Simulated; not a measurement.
# Ta4C4Pt2O2, a composed functional: a self-consistent calculation at fixed positions

Program: an electronic-structure code (development build), plane waves with its own PAW datasets. The cell is a stack of two films. It was generated, and needn't be a real material.

## Input

Lengths are in Å, energies in eV and positions fractional. Keys for the starting density, mixing and convergence are left out.

```yaml
crystal:
  lattice:
    - [3.107654, -0.068079, 0.044692]
    - [0.068079, -3.104718, 0.011087]
    - [0.216752, -0.053771, 15.007795]
  atoms:
    - { symbol: Ta, position: [0.667817, 0.418652, 0.078696] }
    - { symbol: Ta, position: [0.186796, 0.899637, 0.229853] }
    - { symbol: Ta, position: [0.691028, 0.405684, 0.385464] }
    - { symbol: Ta, position: [0.182643, 0.901453, 0.532839] }
    - { symbol: C, position: [0.176538, 0.897625, 0.073996] }
    - { symbol: C, position: [0.667609, 0.417654, 0.227384] }
    - { symbol: C, position: [0.178081, 0.903391, 0.385736] }
    - { symbol: C, position: [0.675631, 0.407343, 0.538042] }
    - { symbol: Pt, position: [0.890576, 0.985326, 0.858862] }
    - { symbol: Pt, position: [0.403472, 0.49157, 0.685719] }
    - { symbol: O, position: [0.899514, 0.476231, 0.947643] }
    - { symbol: O, position: [0.894914, 0.480207, 0.775465] }
kpoints:
  mp_grid: { grid: [6, 6, 2], shift: [0.0, 0.5, 0.5] }
magnetization:
  spin_polarized: false
scf:
  occupations: { method: fermi_dirac }
  lower_state_search: "off"
hamiltonian:
  pseudopotentials: { kind: paw }
  xc: { exchange: r2scan, correlation: pbe }
basis:
  ecutwfc: 500
```

## Result

- Free energy: -66983.7130 eV per cell, -5581.9761 eV per atom (its zero depends on the PAW datasets)
- Energy extrapolated to zero smearing: -66983.6368 eV per cell
- Valence electrons: 116
- k-points at the start of the run: 36
- Spin: not polarised

Electrons near each atom are the smooth valence density's integral over a sphere (radii in Å: Ta 1.40, C 1.06, Pt 1.40, O 0.95). The spheres may overlap, only waves up to 11 Å⁻¹ are summed, and the values aren't ionic charges.

| Atom | Electrons |
|---|---|
| Ta 1 | 11.52 |
| Ta 2 | 11.57 |
| Ta 3 | 11.58 |
| Ta 4 | 11.54 |
| C 5 | 4.01 |
| C 6 | 4.16 |
| C 7 | 4.17 |
| C 8 | 4.07 |
| Pt 9 | 17.21 |
| Pt 10 | 17.06 |
| O 11 | 5.74 |
| O 12 | 5.81 |

Long-wave Fourier components of the smooth valence density, as its integral over the cell times exp(-iG·r), in electrons:

| h k l | d, Å | Re | Im |
|---|---|---|---|
| 0 0 1 | 15.003 | -1.04 | 6.14 |
| 0 0 2 | 7.502 | -5.91 | 1.80 |
| 0 0 3 | 5.001 | -5.50 | -2.53 |
| 0 0 4 | 3.751 | -5.22 | -0.39 |
| 1 0 0 | 3.104 | 5.88 | 5.50 |
| 0 1 0 | 3.102 | -9.55 | 0.46 |
| 1 0 1 | 3.058 | 8.61 | 16.8 |
| 0 1 1 | 3.042 | 3.06 | -7.40 |
| 0 1 -1 | 3.034 | 2.41 | 3.90 |
| 1 0 -1 | 3.023 | 12.3 | 9.42 |
| 0 0 5 | 3.001 | -7.56 | -8.89 |
| 1 0 2 | 2.898 | -13.3 | 21.7 |
| 0 1 2 | 2.873 | 4.76 | 10.6 |
| 0 1 -2 | 2.861 | 1.93 | -12.9 |

This state isn't known to be the ground state.
